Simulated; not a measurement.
# SnLuRh2, BLYP: a self-consistent calculation at fixed positions

Program: an electronic-structure code (development build), plane waves with its own PAW datasets. The cell is a known structure type with other elements put in, then strained and with its atoms displaced. It was generated, and needn't be a real material.

## Input

Lengths are in Å, energies in eV and positions fractional. Keys for the starting density, mixing and convergence are left out.

```yaml
crystal:
  lattice:
    - [-0.014892, 3.302525, 3.504425]
    - [3.412653, 0.001454, 3.488079]
    - [3.422178, 3.295704, -0.008071]
  atoms:
    - { symbol: Sn, position: [0.483398, 0.485556, 0.491142] }
    - { symbol: Lu, position: [0.008389, 0.006428, 0.990559] }
    - { symbol: Rh, position: [0.23971, 0.264824, 0.236209] }
    - { symbol: Rh, position: [0.791856, 0.739483, 0.718686] }
kpoints:
  mp_grid: { grid: [5, 5, 5], shift: [0.0, 0.5, 0.5] }
magnetization:
  spin_polarized: false
scf:
  occupations: { method: fermi_dirac }
  lower_state_search: "off"
hamiltonian:
  pseudopotentials: { kind: paw }
  xc: blyp
basis:
  ecutwfc: 420
```

## Result

- Free energy: -33633.5063 eV per cell, -8408.3766 eV per atom (its zero depends on the PAW datasets)
- Energy extrapolated to zero smearing: -33633.4583 eV per cell
- Valence electrons: 73
- k-points at the start of the run: 63
- Spin: not polarised

Electrons near each atom are the smooth valence density's integral over a sphere (radii in Å: Sn 1.40, Lu 1.40, Rh 1.40). The spheres may overlap, only waves up to 11 Å⁻¹ are summed, and the values aren't ionic charges.

| Atom | Electrons |
|---|---|
| Sn 1 | 12.29 |
| Lu 2 | 22.96 |
| Rh 3 | 16.17 |
| Rh 4 | 16.19 |

Long-wave Fourier components of the smooth valence density, as its integral over the cell times exp(-iG·r), in electrons:

| h k l | d, Å | Re | Im |
|---|---|---|---|
| 1 0 0 | 3.946 | 14.0 | -2.49 |
| 0 0 1 | 3.935 | 8.27 | 0.40 |
| 1 1 1 | 3.924 | 9.24 | -3.14 |
| 0 1 0 | 3.921 | 7.65 | -1.66 |
| 1 1 0 | 3.500 | 3.69 | 2.78 |
| 0 1 1 | 3.425 | 4.02 | -1.36 |
| 1 0 1 | 3.298 | 3.76 | 0.55 |
| 1 0 -1 | 2.457 | 38.3 | -5.48 |
| 1 2 1 | 2.439 | 38.6 | 1.37 |
| 2 1 1 | 2.403 | 37.7 | -0.21 |
| 0 1 -1 | 2.398 | 38.1 | -3.90 |
| 1 -1 0 | 2.378 | 37.5 | -1.52 |
| 1 1 2 | 2.374 | 37.4 | 5.19 |
| 2 1 0 | 2.100 | 4.29 | -2.82 |

This state isn't known to be the ground state.
